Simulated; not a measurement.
# Ti2Fe2Ba2, a composed functional +U: a self-consistent calculation at fixed positions

Program: an electronic-structure code (development build), plane waves with its own PAW datasets. The cell is a known structure type with other elements put in, at an estimated volume. It was generated, and needn't be a real material.

## Input

Lengths are in Å, energies in eV and positions fractional. Keys for the starting density, mixing and convergence are left out.

```yaml
crystal:
  lattice:
    - [4.448895, 0.0, 0.0]
    - [-2.224448, 3.852858, 0.0]
    - [0.0, 0.0, 9.00899]
  atoms:
    - { symbol: Ti, position: [0.3333, 0.6667, 0.75] }
    - { symbol: Ti, position: [0.6666, 0.3333, 0.25] }
    - { symbol: Fe, position: [0.3333, 0.6667, 0.25] }
    - { symbol: Fe, position: [0.6666, 0.3333, 0.75] }
    - { symbol: Ba, position: [0.0, 0.0, 0.0] }
    - { symbol: Ba, position: [0.0, 0.0, 0.5] }
kpoints:
  mp_grid: { grid: [5, 5, 2], shift: [0.0, 0.0, 0.5] }
magnetization:
  spin_polarized: false
scf:
  occupations: { method: fermi_dirac, width: 0.0635 }
  lower_state_search: "off"
hamiltonian:
  pseudopotentials: { kind: paw }
  xc: { exchange: { rpw86: 0.32, rpbe: 0.68 }, correlation: pbesol }
  hubbard:
    projectors: all-electron-ortho-atomic
    sites:
      - { species: Fe, l: d, u_eff: 2.98 }
      - { species: Ti, l: d, u_eff: 2.38 }
basis:
  ecutwfc: 420
```

## Result

- Free energy: -25972.9835 eV per cell, -4328.8306 eV per atom (its zero depends on the PAW datasets)
- Energy extrapolated to zero smearing: -25972.9269 eV per cell
- Valence electrons: 76
- k-points at the start of the run: 9
- Spin: not polarised

Electrons near each atom are the smooth valence density's integral over a sphere (radii in Å: Ti 1.40, Fe 1.40, Ba 1.40). The spheres may overlap, only waves up to 11 Å⁻¹ are summed, and the values aren't ionic charges.

| Atom | Electrons |
|---|---|
| Ti 1 | 10.74 |
| Ti 2 | 10.74 |
| Fe 3 | 15.60 |
| Fe 4 | 15.60 |
| Ba 5 | 7.45 |
| Ba 6 | 7.45 |

Eigenvalues of the Hubbard occupation matrices (for one spin):

- Ti 1 3d: 0.10 0.28 0.28 0.38 0.38
- Ti 2 3d: 0.10 0.28 0.28 0.38 0.38
- Fe 3 3d: 0.64 0.64 0.76 0.76 0.85
- Fe 4 3d: 0.64 0.64 0.76 0.76 0.85

Long-wave Fourier components of the smooth valence density, as its integral over the cell times exp(-iG·r), in electrons:

| h k l | d, Å | Re | Im |
|---|---|---|---|
| 0 0 2 | 4.505 | -34.2 | 0.00 |
| 0 1 0 | 3.853 | -11.6 | 0.00 |
| 1 0 0 | 3.853 | -11.6 | -0.01 |
| 1 -1 0 | 3.853 | -11.6 | -0.01 |
| 0 1 1 | 3.542 | 7.73 | 0.00 |
| 0 1 -1 | 3.542 | -7.73 | 0.00 |
| 1 0 1 | 3.542 | -7.73 | 0.00 |
| 1 0 -1 | 3.542 | 7.73 | 0.00 |
| 1 -1 1 | 3.542 | 7.73 | 0.00 |
| 1 -1 -1 | 3.542 | -7.73 | 0.00 |
| 0 1 2 | 2.928 | 25.0 | 0.00 |
| 0 1 -2 | 2.928 | 25.0 | 0.00 |
| 1 -1 2 | 2.928 | 25.0 | 0.01 |
| 1 -1 -2 | 2.928 | 25.0 | 0.01 |

This state isn't known to be the ground state.
